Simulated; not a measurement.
# Fe2F4, PBE0: a self-consistent calculation at fixed positions

Program: an electronic-structure code (development build), plane waves with its own PAW datasets. The cell is a known structure type with other elements put in, at an estimated volume. It was generated, and needn't be a real material.

## Input

Lengths are in Å, energies in eV and positions fractional. Keys for the starting density, mixing and convergence are left out.

```yaml
crystal:
  lattice:
    - [4.687463, 0.0, 0.0]
    - [0.0, 4.687463, 0.0]
    - [0.0, 0.0, 3.176592]
  atoms:
    - { symbol: Fe, position: [0.0, 0.0, 0.0], spin: 4.0 }
    - { symbol: Fe, position: [0.5, 0.5, 0.5], spin: 4.0 }
    - { symbol: F, position: [0.30341, 0.30341, 0.0] }
    - { symbol: F, position: [0.19659, 0.80341, 0.5] }
    - { symbol: F, position: [0.69659, 0.69659, 0.0] }
    - { symbol: F, position: [0.80341, 0.19659, 0.5] }
kpoints:
  mp_grid: { grid: [2, 2, 3], shift: [0, 0, 0] }
magnetization:
  spin_polarized: true
scf:
  occupations: { method: gaussian, width: 0.0262 }
  lower_state_search: full
hamiltonian:
  pseudopotentials: { kind: paw }
  xc: pbe0
basis:
  ecutwfc: 420
```

## Result

The hybrid ran on the mesh above. Its free energy and density were then corrected to a 4×4×6 mesh, by adding the change that a PBE run showed between the two meshes.

- Free energy: -12195.3878 eV per cell, -2032.5646 eV per atom (its zero depends on the PAW datasets)
- Valence electrons: 60
- Spin: collinear
- Total spin moment of the cell: about 0.0 μB

Electrons near each atom are the smooth valence density's integral over a sphere (radii in Å: Fe 1.40, F 0.96). The spheres may overlap, only waves up to 11 Å⁻¹ are summed, and the values aren't ionic charges. The spin moments are the program's own, from other spheres that don't overlap.

| Atom | Electrons | Spin moment, μB |
|---|---|---|
| Fe 1 | 15.52 | -3.46 |
| Fe 2 | 15.52 | 3.46 |
| F 3 | 6.80 | 0.02 |
| F 4 | 6.80 | -0.02 |
| F 5 | 6.80 | 0.02 |
| F 6 | 6.80 | -0.02 |

Long-wave Fourier components of the smooth valence density, as its integral over the cell times exp(-iG·r), in electrons:

| h k l | d, Å | Re | Im |
|---|---|---|---|
| 1 1 0 | 3.314 | 26.2 | 0.00 |
| 1 -1 0 | 3.314 | 26.2 | 0.00 |
| 0 1 1 | 2.630 | 14.3 | 0.00 |
| 0 1 -1 | 2.630 | 14.3 | 0.00 |
| 1 0 1 | 2.630 | 14.3 | 0.00 |
| 1 0 -1 | 2.630 | 14.3 | 0.00 |
| 0 2 0 | 2.344 | 4.85 | 0.00 |
| 2 0 0 | 2.344 | 4.84 | 0.00 |
| 1 1 1 | 2.293 | -16.3 | 0.00 |
| 1 1 -1 | 2.293 | -16.3 | 0.00 |
| 1 -1 1 | 2.293 | 16.3 | 0.00 |
| 1 -1 -1 | 2.293 | 16.3 | 0.00 |
| 1 2 0 | 2.096 | 10.1 | 0.00 |
| 1 -2 0 | 2.096 | -10.1 | 0.00 |

This state isn't known to be the ground state. A hybrid can settle in a wrong state on a partly filled d or f shell, so these values are doubtful.
